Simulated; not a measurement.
# O8B4I2La2, r2SCAN: a self-consistent calculation at fixed positions

Program: an electronic-structure code (development build), plane waves with its own PAW datasets. The cell is a known structure type with other elements put in, then strained and with its atoms displaced. It was generated, and needn't be a real material.

## Input

Lengths are in Å, energies in eV and positions fractional. Keys for the starting density, mixing and convergence are left out.

```yaml
crystal:
  lattice:
    - [4.41968, 0.057007, -0.055668]
    - [2.207626, 6.688754, 0.082406]
    - [0.022583, 1.358711, 8.621147]
  atoms:
    - { symbol: O, position: [0.534536, 0.621711, 0.182905] }
    - { symbol: O, position: [0.487645, 0.374163, 0.825796] }
    - { symbol: B, position: [0.435737, 0.437612, 0.194156] }
    - { symbol: B, position: [0.556587, 0.555664, 0.807473] }
    - { symbol: O, position: [0.617567, 0.247503, 0.209869] }
    - { symbol: O, position: [0.360492, 0.769211, 0.795659] }
    - { symbol: B, position: [0.837412, 0.654447, 0.146828] }
    - { symbol: B, position: [0.165411, 0.35448, 0.851026] }
    - { symbol: O, position: [0.109172, 0.460234, 0.190721] }
    - { symbol: O, position: [0.885221, 0.538395, 0.821325] }
    - { symbol: O, position: [0.822158, 0.848852, 0.080623] }
    - { symbol: O, position: [0.16436, 0.149328, 0.921746] }
    - { symbol: I, position: [0.843432, 0.802199, 0.461303] }
    - { symbol: I, position: [0.140223, 0.200225, 0.53652] }
    - { symbol: La, position: [0.227352, 0.032189, 0.215384] }
    - { symbol: La, position: [0.772704, 0.966829, 0.773713] }
kpoints:
  mp_grid: { grid: [4, 3, 2], shift: [0.0, 0.0, 0.5] }
magnetization:
  spin_polarized: false
scf:
  occupations: { method: gaussian, width: 0.0376 }
  lower_state_search: "off"
hamiltonian:
  pseudopotentials: { kind: paw }
  xc: r2scan
basis:
  ecutwfc: 500
```

## Result

- Free energy: -32781.3940 eV per cell, -2048.8371 eV per atom (its zero depends on the PAW datasets)
- Energy extrapolated to zero smearing: -32781.3940 eV per cell
- Valence electrons: 116
- k-points at the start of the run: 12
- Spin: not polarised

Electrons near each atom are the smooth valence density's integral over a sphere (radii in Å: O 0.95, B 1.15, I 1.40, La 1.40). The spheres may overlap, only waves up to 11 Å⁻¹ are summed, and the values aren't ionic charges.

| Atom | Electrons |
|---|---|
| O 1 | 5.93 |
| O 2 | 5.96 |
| B 3 | 5.12 |
| B 4 | 4.69 |
| O 5 | 5.93 |
| O 6 | 5.79 |
| B 7 | 4.53 |
| B 8 | 4.15 |
| O 9 | 5.97 |
| O 10 | 5.97 |
| O 11 | 5.84 |
| O 12 | 5.76 |
| I 13 | 15.23 |
| I 14 | 15.22 |
| La 15 | 7.99 |
| La 16 | 8.02 |

Long-wave Fourier components of the smooth valence density, as its integral over the cell times exp(-iG·r), in electrons:

| h k l | d, Å | Re | Im |
|---|---|---|---|
| 0 0 1 | 8.597 | 0.62 | -0.57 |
| 0 1 0 | 6.561 | 7.25 | -0.17 |
| 0 1 1 | 5.711 | -8.07 | 0.91 |
| 0 1 -1 | 4.830 | -12.7 | -0.74 |
| 0 0 2 | 4.298 | -9.25 | 0.60 |
| 1 1 0 | 4.206 | -16.9 | -1.10 |
| 1 0 0 | 4.171 | 10.9 | 1.28 |
| 0 1 2 | 3.918 | 9.11 | -1.18 |
| 1 0 -1 | 3.851 | -14.4 | -1.28 |
| 1 1 1 | 3.848 | 13.5 | 1.05 |
| 1 1 -1 | 3.712 | 4.94 | -1.39 |
| 1 0 1 | 3.662 | -10.4 | 0.05 |
| 0 1 -2 | 3.342 | 16.7 | 0.74 |
| 0 2 0 | 3.281 | -12.1 | 1.49 |

This state isn't known to be the ground state.
